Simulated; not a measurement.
# V4Cu4Se4Hg4, PBEsol: a self-consistent calculation at fixed positions

Program: an electronic-structure code (development build), plane waves with its own PAW datasets. The cell is a known structure type with other elements put in, at an estimated volume. It was generated, and needn't be a real material.

## Input

Lengths are in Å, energies in eV and positions fractional. Keys for the starting density, mixing and convergence are left out.

```yaml
crystal:
  lattice:
    - [9.526133, 0.0, 0.0]
    - [0.0, 4.026731, 0.0]
    - [0.0, 0.0, 8.643651]
  atoms:
    - { symbol: V, position: [0.25, 0.0, 0.4623] }
    - { symbol: V, position: [0.75, 0.0, 0.5377] }
    - { symbol: Cu, position: [0.0925, 0.0, 0.2163] }
    - { symbol: Cu, position: [0.4075, 0.0, 0.2163] }
    - { symbol: Cu, position: [0.5925, 0.0, 0.7837] }
    - { symbol: Cu, position: [0.9075, 0.0, 0.7837] }
    - { symbol: V, position: [0.25, 0.0, 0.0188] }
    - { symbol: V, position: [0.75, 0.0, 0.9812] }
    - { symbol: Se, position: [0.0078, 0.5, 0.7659] }
    - { symbol: Se, position: [0.4922, 0.5, 0.7659] }
    - { symbol: Se, position: [0.5078, 0.5, 0.2341] }
    - { symbol: Se, position: [0.9922, 0.5, 0.2341] }
    - { symbol: Hg, position: [0.25, 0.5, 0.78217] }
    - { symbol: Hg, position: [0.75, 0.5, 0.21783] }
    - { symbol: Hg, position: [0.0, 0.5, 0.5] }
    - { symbol: Hg, position: [0.5, 0.5, 0.5] }
kpoints:
  mp_grid: { grid: [2, 5, 2], shift: [0.0, 0.5, 0.0] }
magnetization:
  spin_polarized: false
scf:
  occupations: { method: fermi_dirac }
  lower_state_search: "off"
hamiltonian:
  pseudopotentials: { kind: paw }
  xc: pbesol
basis:
  ecutwfc: 420
```

## Result

- Free energy: -114244.2844 eV per cell, -7140.2678 eV per atom (its zero depends on the PAW datasets)
- Energy extrapolated to zero smearing: -114243.8083 eV per cell
- Valence electrons: 272
- k-points at the start of the run: 12
- Spin: not polarised

Electrons near each atom are the smooth valence density's integral over a sphere (radii in Å: V 1.40, Cu 1.40, Se 1.40, Hg 1.40). The spheres may overlap, only waves up to 11 Å⁻¹ are summed, and the values aren't ionic charges.

| Atom | Electrons |
|---|---|
| V 1 | 11.72 |
| V 2 | 11.72 |
| Cu 3 | 18.97 |
| Cu 4 | 18.97 |
| Cu 5 | 18.97 |
| Cu 6 | 18.97 |
| V 7 | 11.94 |
| V 8 | 11.94 |
| Se 9 | 15.57 |
| Se 10 | 15.57 |
| Se 11 | 15.57 |
| Se 12 | 15.57 |
| Hg 13 | 18.94 |
| Hg 14 | 18.94 |
| Hg 15 | 18.91 |
| Hg 16 | 18.91 |

Long-wave Fourier components of the smooth valence density, as its integral over the cell times exp(-iG·r), in electrons:

| h k l | d, Å | Re | Im |
|---|---|---|---|
| 0 0 1 | 8.644 | -8.00 | 0.00 |
| 1 0 1 | 6.401 | -8.74 | 0.00 |
| 1 0 -1 | 6.401 | 8.74 | 0.00 |
| 2 0 0 | 4.763 | 37.7 | 0.00 |
| 0 0 2 | 4.322 | -70.8 | 0.00 |
| 2 0 1 | 4.172 | -26.9 | 0.00 |
| 2 0 -1 | 4.172 | -26.9 | 0.00 |
| 0 1 0 | 4.027 | -6.72 | 0.00 |
| 1 0 2 | 3.936 | 2.01 | 0.00 |
| 1 0 -2 | 3.936 | -2.01 | 0.00 |
| 0 1 1 | 3.650 | 31.7 | 0.00 |
| 0 1 -1 | 3.650 | 31.7 | 0.00 |
| 1 1 1 | 3.408 | -68.5 | 0.00 |
| 1 1 -1 | 3.408 | 68.5 | 0.00 |

This state isn't known to be the ground state.
